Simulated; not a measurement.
# ScBi, PBE: a self-consistent calculation at fixed positions

Program: an electronic-structure code (development build), plane waves with its own PAW datasets. The cell is a known structure type with other elements put in, at an estimated volume. It was generated, and needn't be a real material.

## Input

Lengths are in Å, energies in eV and positions fractional. Keys for the starting density, mixing and convergence are left out.

```yaml
crystal:
  lattice:
    - [4.309113, 0.0, 0.0]
    - [0.0, 4.309113, 0.0]
    - [0.0, 0.0, 5.351075]
  atoms:
    - { symbol: Sc, position: [0.5, 0.5, 0.5] }
    - { symbol: Bi, position: [0.0, 0.0, 0.0] }
kpoints:
  mp_grid: { grid: [4, 4, 4], shift: [0.0, 0.0, 0.0] }
magnetization:
  spin_polarized: false
scf:
  occupations: { method: fermi_dirac }
  lower_state_search: "off"
hamiltonian:
  pseudopotentials: { kind: paw }
  xc: pbe
basis:
  ecutwfc: 420
```

## Result

- Free energy: -14530.7232 eV per cell, -7265.3616 eV per atom (its zero depends on the PAW datasets)
- Energy extrapolated to zero smearing: -14530.6527 eV per cell
- Valence electrons: 26
- k-points at the start of the run: 18
- Spin: not polarised

Electrons near each atom are the smooth valence density's integral over a sphere (radii in Å: Sc 1.40, Bi 1.40). The spheres may overlap, only waves up to 11 Å⁻¹ are summed, and the values aren't ionic charges.

| Atom | Electrons |
|---|---|
| Sc 1 | 9.09 |
| Bi 2 | 12.63 |

Long-wave Fourier components of the smooth valence density, as its integral over the cell times exp(-iG·r), in electrons:

| h k l | d, Å | Re | Im |
|---|---|---|---|
| 0 0 1 | 5.351 | 3.24 | 0.00 |
| 0 1 0 | 4.309 | 2.84 | 0.00 |
| 1 0 0 | 4.309 | 2.84 | 0.00 |
| 0 1 1 | 3.356 | 15.5 | 0.00 |
| 0 1 -1 | 3.356 | 15.5 | 0.00 |
| 1 0 1 | 3.356 | 15.5 | 0.00 |
| 1 0 -1 | 3.356 | 15.5 | 0.00 |
| 1 1 0 | 3.047 | 14.2 | 0.00 |
| 1 -1 0 | 3.047 | 14.2 | 0.00 |
| 0 0 2 | 2.675 | 12.6 | 0.00 |
| 1 1 1 | 2.648 | 1.10 | 0.00 |
| 1 1 -1 | 2.648 | 1.10 | 0.00 |
| 1 -1 1 | 2.648 | 1.10 | 0.00 |
| 1 -1 -1 | 2.648 | 1.10 | 0.00 |

This state isn't known to be the ground state.
